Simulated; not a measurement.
# Se2CuCr, PBE with spin-orbit coupling: a self-consistent calculation at fixed positions

Program: an electronic-structure code (development build), plane waves with its own PAW datasets. The cell is a known structure type with other elements put in, at an estimated volume. It was generated, and needn't be a real material.

## Input

Lengths are in Å, energies in eV and positions fractional. Keys for the starting density, mixing and convergence are left out.

```yaml
crystal:
  lattice:
    - [3.723173, 0.0, 0.0]
    - [-1.861587, 3.224363, 0.0]
    - [-1.861587, 1.074788, 6.539527]
  atoms:
    - { symbol: Se, position: [0.261, 0.739, 0.783] }
    - { symbol: Cu, position: [0.0, 0.0, 0.0], spin: 1, spin_axis: [0.35426, -0.30511, 0.88397] }
    - { symbol: Cr, position: [0.144, 0.856, 0.432], spin: 3, spin_axis: [0.35426, -0.30511, 0.88397] }
    - { symbol: Se, position: [0.739, 0.261, 0.217] }
kpoints:
  mp_grid: { grid: [6, 6, 3], shift: [0.5, 0.5, 0.0] }
magnetization:
  noncollinear: true
  spin_orbit: true
scf:
  occupations: { method: fermi_dirac, width: 0.0248 }
hamiltonian:
  pseudopotentials: { kind: paw_fr }
  xc: pbe
basis:
  ecutwfc: 420
```

## Result

- Free energy: -20942.1237 eV per cell, -5235.5309 eV per atom (its zero depends on the PAW datasets)
- Energy extrapolated to zero smearing: -20942.1223 eV per cell
- Valence electrons: 65
- k-points at the start of the run: 108
- Spin: spinor wavefunctions
- Total spin moment of the cell: about (2.5, -1.6, 0.1) μB

Electrons near each atom are the smooth valence density's integral over a sphere (radii in Å: Se 1.40, Cu 1.40, Cr 1.40). The spheres may overlap, only waves up to 11 Å⁻¹ are summed, and the values aren't ionic charges. The spin moments are the program's own, under a smooth weight round each atom that overlaps its neighbours', so an atom can show some of a neighbour's spin and they needn't add up to the total.

| Atom | Electrons | Spin moment (x, y, z), μB |
|---|---|---|
| Se 1 | 15.13 | -0.12, 0.07, -0.01 |
| Cu 2 | 18.54 | -0.09, 0.06, -0.01 |
| Cr 3 | 13.19 | 2.46, -1.56, 0.12 |
| Se 4 | 15.18 | -0.05, 0.03, 0.00 |

Long-wave Fourier components of the smooth valence density, as its integral over the cell times exp(-iG·r), in electrons:

| h k l | d, Å | Re | Im |
|---|---|---|---|
| 0 0 1 | 6.540 | 12.3 | -5.15 |
| 0 0 2 | 3.270 | 0.46 | 7.41 |
| 0 1 0 | 3.182 | 19.4 | 7.64 |
| 1 -1 -1 | 3.182 | 19.4 | 7.64 |
| 1 0 0 | 3.182 | 19.4 | -7.64 |
| 0 1 1 | 3.063 | -9.41 | -9.22 |
| 1 -1 0 | 3.063 | -9.41 | -9.22 |
| 1 0 -1 | 3.063 | -9.41 | 9.22 |
| 1 -1 -2 | 2.694 | 25.5 | -3.98 |
| 0 1 -1 | 2.694 | 25.5 | -3.98 |
| 1 0 1 | 2.694 | 25.5 | 3.98 |
| 0 1 2 | 2.491 | 5.31 | 8.03 |
| 1 -1 1 | 2.491 | 5.31 | 8.03 |
| 1 0 -2 | 2.491 | 5.31 | -8.03 |

This state isn't known to be the ground state.
